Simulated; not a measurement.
# Th2S2, PBE: a self-consistent calculation at fixed positions

Program: an electronic-structure code (development build), plane waves with its own PAW datasets. The cell is strained, with displaced atoms. It was generated, and needn't be a real material.

## Input

Lengths are in Å, energies in eV and positions fractional. Keys for the starting density, mixing and convergence are left out.

```yaml
crystal:
  lattice:
    - [-2.806989, -0.040919, 2.865391]
    - [2.838959, -0.037485, 2.897361]
    - [0.003434, 5.804762, -0.078404]
  atoms:
    - { symbol: Th, position: [0.971144, 0.971876, 0.995502] }
    - { symbol: Th, position: [0.510795, 0.507634, 0.50538] }
    - { symbol: S, position: [0.976299, 0.992929, 0.509036] }
    - { symbol: S, position: [0.486618, 0.470677, 0.981477] }
kpoints:
  mp_grid: { grid: [5, 5, 3], shift: [0.5, 0.5, 0.0] }
magnetization:
  spin_polarized: false
scf:
  occupations: { method: fermi_dirac }
  lower_state_search: "off"
hamiltonian:
  pseudopotentials: { kind: paw }
  xc: pbe
basis:
  ecutwfc: 420
```

## Result

- Free energy: -28278.7005 eV per cell, -7069.6751 eV per atom (its zero depends on the PAW datasets)
- Energy extrapolated to zero smearing: -28278.6634 eV per cell
- Valence electrons: 36
- k-points at the start of the run: 38
- Spin: not polarised

Electrons near each atom are the smooth valence density's integral over a sphere (radii in Å: Th 1.40, S 1.32). The spheres may overlap, only waves up to 11 Å⁻¹ are summed, and the values aren't ionic charges.

| Atom | Electrons |
|---|---|
| Th 1 | 8.62 |
| Th 2 | 8.63 |
| S 3 | 5.58 |
| S 4 | 5.58 |

Long-wave Fourier components of the smooth valence density, as its integral over the cell times exp(-iG·r), in electrons:

| h k l | d, Å | Re | Im |
|---|---|---|---|
| 0 0 1 | 5.803 | -0.03 | 1.39 |
| 0 1 0 | 4.055 | -0.03 | 0.87 |
| 1 0 0 | 4.010 | -0.12 | 1.80 |
| 0 1 -1 | 3.353 | 3.13 | 0.10 |
| 1 0 -1 | 3.330 | 3.12 | 0.01 |
| 0 1 1 | 3.296 | 3.05 | -0.33 |
| 1 0 1 | 3.269 | 2.90 | -0.42 |
| 0 0 2 | 2.902 | 12.0 | 0.25 |
| 1 1 0 | 2.880 | 11.5 | 1.93 |
| 1 -1 0 | 2.823 | 11.3 | -0.04 |
| 1 1 -1 | 2.608 | -0.09 | 0.88 |
| 1 1 1 | 2.553 | -0.29 | 1.85 |
| 1 -1 -1 | 2.540 | -0.03 | -0.84 |
| 1 -1 1 | 2.537 | 0.00 | 0.20 |

This state isn't known to be the ground state.
